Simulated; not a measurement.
# O2SeSm2, a composed functional: a self-consistent calculation at fixed positions

Program: an electronic-structure code (development build), plane waves with its own PAW datasets. The cell matches entry 2310834 of the Crystallography Open Database, at 0.984 times its volume per atom.

## Input

Lengths are in Å, energies in eV and positions fractional. Keys for the starting density, mixing and convergence are left out.

```yaml
crystal:
  lattice:
    - [3.89456745, 0.0, 0.0]
    - [-1.94728373, 3.37279884, 0.0]
    - [0.0, 0.0, 6.87417013]
  atoms:
    - { symbol: O, position: [0.3333, 0.6667, 0.62] }
    - { symbol: O, position: [0.6667, 0.3333, 0.38] }
    - { symbol: Se, position: [0.0, 0.0, 0.0] }
    - { symbol: Sm, position: [0.3333, 0.6667, 0.29] }
    - { symbol: Sm, position: [0.6667, 0.3333, 0.71] }
kpoints:
  mp_grid: { grid: [5, 5, 3], shift: [0.0, 0.0, 0.5] }
magnetization:
  spin_polarized: false
scf:
  occupations: { method: fermi_dirac }
  lower_state_search: "off"
hamiltonian:
  pseudopotentials: { kind: paw }
  xc:
    exchange: { pbe: { weight: 1.0, kappa: 1.142, mu: 0.133 } }
    correlation: pbe
basis:
  ecutwfc: 420
```

## Result

- Free energy: -22840.4127 eV per cell, -4568.0825 eV per atom (its zero depends on the PAW datasets)
- Energy extrapolated to zero smearing: -22839.7141 eV per cell
- Valence electrons: 60
- k-points at the start of the run: 24
- Spin: not polarised

Electrons near each atom are the smooth valence density's integral over a sphere (radii in Å: O 0.95, Se 1.40, Sm 1.40). The spheres may overlap, only waves up to 11 Å⁻¹ are summed, and the values aren't ionic charges.

| Atom | Electrons |
|---|---|
| O 1 | 5.65 |
| O 2 | 5.65 |
| Se 3 | 15.11 |
| Sm 4 | 13.79 |
| Sm 5 | 13.79 |

Long-wave Fourier components of the smooth valence density, as its integral over the cell times exp(-iG·r), in electrons:

| h k l | d, Å | Re | Im |
|---|---|---|---|
| 0 0 1 | 6.874 | -0.42 | 0.00 |
| 0 0 2 | 3.437 | -4.63 | 0.00 |
| 1 0 0 | 3.373 | -2.77 | 0.00 |
| 0 1 0 | 3.373 | -2.77 | 0.00 |
| 1 -1 0 | 3.373 | -2.78 | 0.00 |
| 0 1 1 | 3.028 | 25.8 | 0.00 |
| 0 1 -1 | 3.028 | 7.24 | 0.00 |
| 1 0 1 | 3.028 | 7.24 | 0.00 |
| 1 0 -1 | 3.028 | 25.8 | 0.00 |
| 1 -1 1 | 3.028 | 25.8 | 0.00 |
| 1 -1 -1 | 3.028 | 7.25 | 0.00 |
| 0 1 2 | 2.407 | 15.7 | 0.00 |
| 0 1 -2 | 2.407 | 14.0 | 0.00 |
| 1 0 2 | 2.407 | 14.0 | 0.00 |

This state isn't known to be the ground state.
